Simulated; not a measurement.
# C3OSeF2H2, r2SCAN: a self-consistent calculation at fixed positions

Program: an electronic-structure code (development build), plane waves with its own PAW datasets. The system is an isolated atom, molecule or cluster in a periodic box.

## Input

Lengths are in Å, energies in eV and positions fractional. Keys for the starting density, mixing and convergence are left out.

```yaml
crystal:
  lattice:
    - [13.901068, 0.0, 0.0]
    - [0.0, 15.545137, 0.0]
    - [0.0, 0.0, 14.527846]
  atoms:
    - { symbol: C, position: [0.472858006, 0.452454296, 0.561362854] }
    - { symbol: C, position: [0.503733092, 0.54826503, 0.541792429] }
    - { symbol: C, position: [0.516016738, 0.574622494, 0.456225058] }
    - { symbol: O, position: [0.406191454, 0.428679404, 0.579702269] }
    - { symbol: Se, position: [0.575497497, 0.363232248, 0.547390302] }
    - { symbol: F, position: [0.477872269, 0.600760198, 0.611332953] }
    - { symbol: F, position: [0.529024509, 0.517591985, 0.388667047] }
    - { symbol: H, position: [0.544754901, 0.636767752, 0.446126898] }
    - { symbol: H, position: [0.593808546, 0.382996738, 0.442984679] }
kpoints:
  mp_grid: { grid: [1, 1, 1], shift: [0.0, 0.0, 0.0] }
magnetization:
  spin_polarized: false
scf:
  occupations: { method: fixed }
  lower_state_search: "off"
hamiltonian:
  pseudopotentials: { kind: paw }
  xc: r2scan
basis:
  ecutwfc: 500
```

## Result

- Free energy: -8446.3562 eV per cell, -938.4840 eV per atom (its zero depends on the PAW datasets)
- Valence electrons: 50
- k-points at the start of the run: 1
- Spin: not polarised

Electrons near each atom are the smooth valence density's integral over a sphere (radii in Å: C 1.06, O 0.95, Se 1.40, F 0.96, H 0.66). The spheres may overlap, only waves up to 11 Å⁻¹ are summed, and the values aren't ionic charges.

| Atom | Electrons |
|---|---|
| C 1 | 5.82 |
| C 2 | 4.94 |
| C 3 | 5.05 |
| O 4 | 6.31 |
| Se 5 | 15.19 |
| F 6 | 6.85 |
| F 7 | 6.86 |
| H 8 | 0.91 |
| H 9 | 0.62 |

Long-wave Fourier components of the smooth valence density, as its integral over the cell times exp(-iG·r), in electrons:

| h k l | d, Å | Re | Im |
|---|---|---|---|
| 0 1 0 | 15.545 | -40.4 | -7.86 |
| 0 0 1 | 14.528 | -43.7 | 8.28 |
| 1 0 0 | 13.901 | -45.7 | 4.75 |
| 0 1 1 | 10.614 | 38.1 | 2.42 |
| 0 1 -1 | 10.614 | 31.9 | 13.6 |
| 1 1 0 | 10.362 | 41.2 | 3.39 |
| 1 -1 0 | 10.362 | 33.0 | -8.40 |
| 1 0 1 | 10.044 | 41.4 | -11.8 |
| 1 0 -1 | 10.044 | 38.4 | 2.51 |
| 1 1 1 | 8.436 | -40.3 | 2.29 |
| 1 1 -1 | 8.436 | -31.7 | -9.73 |
| 1 -1 1 | 8.436 | -27.6 | 12.3 |
| 1 -1 -1 | 8.436 | -28.9 | 5.16 |
| 0 2 0 | 7.773 | 18.0 | 8.45 |

This state isn't known to be the ground state.
